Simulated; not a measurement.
# Pd4Lu, PBE: a self-consistent calculation at fixed positions

Program: an electronic-structure code (development build), plane waves with its own PAW datasets. The cell is disordered. It was generated, and needn't be a real material.

## Input

Lengths are in Å, energies in eV and positions fractional. Keys for the starting density, mixing and convergence are left out.

```yaml
crystal:
  lattice:
    - [4.251949, -0.091976, 0.701348]
    - [-0.093519, 4.628206, -0.050542]
    - [-0.730168, 0.063331, 4.102236]
  atoms:
    - { symbol: Pd, position: [0.015656, 0.04944, 0.471869] }
    - { symbol: Pd, position: [0.523094, 0.288647, 0.463691] }
    - { symbol: Pd, position: [0.584298, 0.841495, 0.75025] }
    - { symbol: Pd, position: [0.357855, 0.730649, 0.240022] }
    - { symbol: Lu, position: [0.910827, 0.39669, 0.966557] }
kpoints:
  mp_grid: { grid: [4, 4, 4], shift: [0.5, 0.5, 0.0] }
magnetization:
  spin_polarized: false
scf:
  occupations: { method: fermi_dirac }
  lower_state_search: "off"
hamiltonian:
  pseudopotentials: { kind: paw }
  xc: pbe
basis:
  ecutwfc: 420
```

## Result

- Free energy: -42622.4003 eV per cell, -8524.4801 eV per atom (its zero depends on the PAW datasets)
- Energy extrapolated to zero smearing: -42622.3515 eV per cell
- Valence electrons: 97
- k-points at the start of the run: 32
- Spin: not polarised

Electrons near each atom are the smooth valence density's integral over a sphere (radii in Å: Pd 1.40, Lu 1.40). The spheres may overlap, only waves up to 11 Å⁻¹ are summed, and the values aren't ionic charges.

| Atom | Electrons |
|---|---|
| Pd 1 | 17.87 |
| Pd 2 | 17.86 |
| Pd 3 | 17.88 |
| Pd 4 | 17.89 |
| Lu 5 | 23.09 |

Long-wave Fourier components of the smooth valence density, as its integral over the cell times exp(-iG·r), in electrons:

| h k l | d, Å | Re | Im |
|---|---|---|---|
| 0 1 0 | 4.625 | 0.22 | -4.36 |
| 1 0 0 | 4.306 | -4.16 | 7.57 |
| 0 0 1 | 4.167 | -7.29 | -1.51 |
| 1 -1 0 | 3.221 | -13.7 | 13.1 |
| 0 1 1 | 3.107 | -21.4 | 9.07 |
| 1 1 0 | 3.086 | 8.78 | -21.7 |
| 0 1 -1 | 3.084 | -22.7 | 1.62 |
| 1 0 -1 | 3.014 | 30.3 | 7.03 |
| 1 0 1 | 2.976 | -3.11 | 8.60 |
| 1 -1 -1 | 2.567 | -21.3 | 8.05 |
| 1 -1 1 | 2.531 | -30.9 | 10.8 |
| 1 1 -1 | 2.485 | -20.8 | 1.41 |
| 1 1 1 | 2.475 | -13.5 | -39.5 |
| 0 2 0 | 2.312 | -9.27 | 18.8 |

This state isn't known to be the ground state.
